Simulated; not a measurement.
# Co3Se2Sn2, a composed functional: a self-consistent calculation at fixed positions

Program: an electronic-structure code (development build), plane waves with its own PAW datasets. The cell is a known structure type with other elements put in, then strained and with its atoms displaced. It was generated, and needn't be a real material.

## Input

Lengths are in Å, energies in eV and positions fractional. Keys for the starting density, mixing and convergence are left out.

```yaml
crystal:
  lattice:
    - [2.784742, 4.76333, -0.091451]
    - [-2.7364, 4.73542, -0.065699]
    - [-0.037147, -3.240354, 4.657418]
  atoms:
    - { symbol: Co, position: [0.945898, 0.002338, 0.504041] }
    - { symbol: Co, position: [0.489459, 0.050634, 0.560407] }
    - { symbol: Co, position: [0.936428, 0.542385, 0.481079] }
    - { symbol: Se, position: [0.3036, 0.326167, 0.878397] }
    - { symbol: Se, position: [0.698763, 0.7461, 0.13285] }
    - { symbol: Sn, position: [0.517552, 0.510913, 0.504162] }
    - { symbol: Sn, position: [0.964791, 0.026274, 0.991981] }
kpoints:
  mp_grid: { grid: [4, 4, 4], shift: [0.5, 0.0, 0.5] }
magnetization:
  spin_polarized: false
scf:
  occupations: { method: gaussian, width: 0.0325 }
  lower_state_search: "off"
hamiltonian:
  pseudopotentials: { kind: paw }
  xc: { exchange: { b88: 0.79, rpbe: 0.21 }, correlation: pbe }
basis:
  ecutwfc: 420
```

## Result

- Free energy: -38441.4198 eV per cell, -5491.6314 eV per atom (its zero depends on the PAW datasets)
- Energy extrapolated to zero smearing: -38441.4171 eV per cell
- Valence electrons: 111
- k-points at the start of the run: 32
- Spin: not polarised

Electrons near each atom are the smooth valence density's integral over a sphere (radii in Å: Co 1.39, Se 1.40, Sn 1.40). The spheres may overlap, only waves up to 11 Å⁻¹ are summed, and the values aren't ionic charges.

| Atom | Electrons |
|---|---|
| Co 1 | 17.08 |
| Co 2 | 17.11 |
| Co 3 | 16.93 |
| Se 4 | 15.35 |
| Se 5 | 15.44 |
| Sn 6 | 12.28 |
| Sn 7 | 12.22 |

Long-wave Fourier components of the smooth valence density, as its integral over the cell times exp(-iG·r), in electrons:

| h k l | d, Å | Re | Im |
|---|---|---|---|
| 0 0 1 | 4.603 | -24.8 | 4.30 |
| 1 1 -1 | 4.535 | 10.8 | -0.32 |
| 1 0 0 | 4.495 | 4.01 | 13.3 |
| 0 1 0 | 4.482 | 7.98 | -0.49 |
| 1 0 -1 | 3.983 | -17.1 | -2.68 |
| 0 1 -1 | 3.930 | -17.0 | -4.79 |
| 1 1 0 | 3.854 | -15.1 | 9.80 |
| 1 1 -2 | 2.836 | 15.7 | -3.52 |
| 0 1 1 | 2.782 | 16.1 | 2.16 |
| 1 0 1 | 2.770 | 13.6 | -13.1 |
| 1 -1 0 | 2.760 | 25.0 | -0.84 |
| 2 1 -1 | 2.757 | 24.3 | -9.62 |
| 1 2 -1 | 2.734 | 22.0 | -14.5 |
| 1 0 -2 | 2.418 | -3.78 | -2.19 |

This state isn't known to be the ground state.
